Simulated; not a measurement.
# Si4Ho2Na4, PBE: a self-consistent calculation at fixed positions

Program: an electronic-structure code (development build), plane waves with its own PAW datasets. The cell is a known structure type with other elements put in, at an estimated volume. It was generated, and needn't be a real material.

## Input

Lengths are in Å, energies in eV and positions fractional. Keys for the starting density, mixing and convergence are left out.

```yaml
crystal:
  lattice:
    - [0.0, 4.21476073, 0.0]
    - [4.21476073, 0.0, 0.0]
    - [4.21476073, 4.21476073, -11.48177085]
  atoms:
    - { symbol: Si, position: [0.3861, 0.3861, 0.1139] }
    - { symbol: Si, position: [0.3861, 0.3861, 0.6139] }
    - { symbol: Si, position: [0.6139, 0.6139, 0.3861] }
    - { symbol: Si, position: [0.6139, 0.6139, 0.8861] }
    - { symbol: Ho, position: [0.0, 0.0, 0.0] }
    - { symbol: Ho, position: [0.0, 0.0, 0.5] }
    - { symbol: Na, position: [0.75, 0.25, 0.25] }
    - { symbol: Na, position: [0.75, 0.25, 0.75] }
    - { symbol: Na, position: [0.25, 0.75, 0.25] }
    - { symbol: Na, position: [0.25, 0.75, 0.75] }
kpoints:
  mp_grid: { grid: [5, 5, 2], shift: [0.0, 0.0, 0.0] }
magnetization:
  spin_polarized: true
scf:
  occupations: { method: fermi_dirac }
hamiltonian:
  pseudopotentials: { kind: paw }
  xc: pbe
basis:
  ecutwfc: 420
```

## Result

- Free energy: -31125.8680 eV per cell, -3112.5868 eV per atom (its zero depends on the PAW datasets)
- Energy extrapolated to zero smearing: -31125.7153 eV per cell
- Valence electrons: 94
- k-points at the start of the run: 26 (the crystal's symmetry wasn't imposed)
- Spin: collinear
- Total spin moment of the cell: about 7.0 μB

Electrons near each atom are the smooth valence density's integral over a sphere (radii in Å: Si 1.40, Ho 1.40, Na 1.40). The spheres may overlap, only waves up to 11 Å⁻¹ are summed, and the values aren't ionic charges. The spin moments are the program's own, from other spheres that don't overlap.

| Atom | Electrons | Spin moment, μB |
|---|---|---|
| Si 1 | 3.22 | -0.01 |
| Si 2 | 3.22 | -0.01 |
| Si 3 | 3.22 | -0.01 |
| Si 4 | 3.22 | -0.01 |
| Ho 5 | 18.77 | 3.53 |
| Ho 6 | 18.77 | 3.53 |
| Na 7 | 8.67 | 0.00 |
| Na 8 | 8.67 | 0.00 |
| Na 9 | 8.67 | 0.00 |
| Na 10 | 8.67 | 0.00 |

Long-wave Fourier components of the smooth valence density, as its integral over the cell times exp(-iG·r), in electrons:

| h k l | d, Å | Re | Im |
|---|---|---|---|
| 0 0 2 | 5.741 | 5.57 | 0.00 |
| 0 1 0 | 3.957 | 25.5 | 0.00 |
| 0 1 2 | 3.957 | 25.5 | 0.00 |
| 1 0 0 | 3.957 | 25.5 | 0.00 |
| 1 0 2 | 3.957 | 25.5 | 0.00 |
| 1 1 2 | 2.980 | 4.24 | 0.00 |
| 1 -1 0 | 2.980 | 4.24 | 0.00 |
| 0 0 4 | 2.870 | 48.6 | 0.00 |
| 0 1 4 | 2.833 | 28.2 | 0.00 |
| 0 1 -2 | 2.833 | 28.2 | 0.00 |
| 1 0 4 | 2.833 | 28.2 | 0.00 |
| 1 0 -2 | 2.833 | 28.2 | 0.00 |
| 1 1 0 | 2.645 | 50.1 | 0.00 |
| 1 1 4 | 2.645 | 50.1 | 0.00 |

This state isn't known to be the ground state. An open f shell has many self-consistent states, and a run often ends in a higher one.
